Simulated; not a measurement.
# C8Ca4, PBEsol: a self-consistent calculation at fixed positions

Program: an electronic-structure code (development build), plane waves with its own PAW datasets. The cell is strained, with displaced atoms. It was generated, and needn't be a real material.

## Input

Lengths are in Å, energies in eV and positions fractional. Keys for the starting density, mixing and convergence are left out.

```yaml
crystal:
  lattice:
    - [4.26063778, 5.8727635, -0.24078055]
    - [4.23674389, -5.87059875, 0.08681029]
    - [0.24535216, 0.34010179, -3.89080333]
  atoms:
    - { symbol: C, position: [0.30864494, 0.06062734, 0.79168759] }
    - { symbol: C, position: [0.68663049, 0.93953625, 0.18178202] }
    - { symbol: Ca, position: [0.51102082, 0.2371703, 0.27812009] }
    - { symbol: Ca, position: [0.4879562, 0.76950003, 0.7075119] }
    - { symbol: Ca, position: [0.99300867, 0.77584179, 0.20797114] }
    - { symbol: Ca, position: [0.0175164, 0.23803589, 0.77372865] }
    - { symbol: C, position: [0.19388884, 0.94949988, 0.68470023] }
    - { symbol: C, position: [0.80933117, 0.0591027, 0.32500992] }
    - { symbol: C, position: [0.74673699, 0.43369679, 0.68407457] }
    - { symbol: C, position: [0.25291919, 0.5717982, 0.31538464] }
    - { symbol: C, position: [0.75480997, 0.56976833, 0.79810034] }
    - { symbol: C, position: [0.24765133, 0.42894074, 0.16952051] }
kpoints:
  mp_grid: { grid: [3, 3, 5], shift: [0.0, 0.5, 0.0] }
magnetization:
  spin_polarized: false
scf:
  occupations: { method: fermi_dirac }
  lower_state_search: "off"
hamiltonian:
  pseudopotentials: { kind: paw }
  xc: pbesol
basis:
  ecutwfc: 420
```

## Result

- Free energy: -9141.2319 eV per cell, -761.7693 eV per atom (its zero depends on the PAW datasets)
- Energy extrapolated to zero smearing: -9141.2319 eV per cell
- Valence electrons: 72
- k-points at the start of the run: 23
- Spin: not polarised

Electrons near each atom are the smooth valence density's integral over a sphere (radii in Å: C 1.06, Ca 1.40). The spheres may overlap, only waves up to 11 Å⁻¹ are summed, and the values aren't ionic charges.

| Atom | Electrons |
|---|---|
| C 1 | 4.74 |
| C 2 | 4.35 |
| Ca 3 | 8.42 |
| Ca 4 | 8.44 |
| Ca 5 | 8.42 |
| Ca 6 | 8.44 |
| C 7 | 4.75 |
| C 8 | 4.34 |
| C 9 | 4.77 |
| C 10 | 4.48 |
| C 11 | 4.77 |
| C 12 | 4.49 |

Long-wave Fourier components of the smooth valence density, as its integral over the cell times exp(-iG·r), in electrons:

| h k l | d, Å | Re | Im |
|---|---|---|---|
| 0 1 0 | 6.877 | 4.19 | -0.23 |
| 1 0 0 | 6.834 | -0.14 | -0.66 |
| 1 -1 0 | 5.835 | 0.50 | -0.18 |
| 1 1 0 | 4.235 | -0.16 | -0.36 |
| 0 0 1 | 3.875 | -0.82 | 0.69 |
| 1 0 1 | 3.580 | 4.79 | 0.01 |
| 1 -2 0 | 3.544 | 0.39 | 0.02 |
| 2 -1 0 | 3.526 | 6.60 | -0.18 |
| 0 2 0 | 3.438 | -9.42 | 1.26 |
| 2 0 0 | 3.417 | 5.53 | -0.69 |
| 1 -1 1 | 3.414 | -1.41 | -0.50 |
| 0 1 -1 | 3.379 | -0.60 | 0.36 |
| 0 1 1 | 3.373 | -0.18 | -0.08 |
| 1 0 -1 | 3.194 | 2.40 | -0.49 |

This state isn't known to be the ground state.
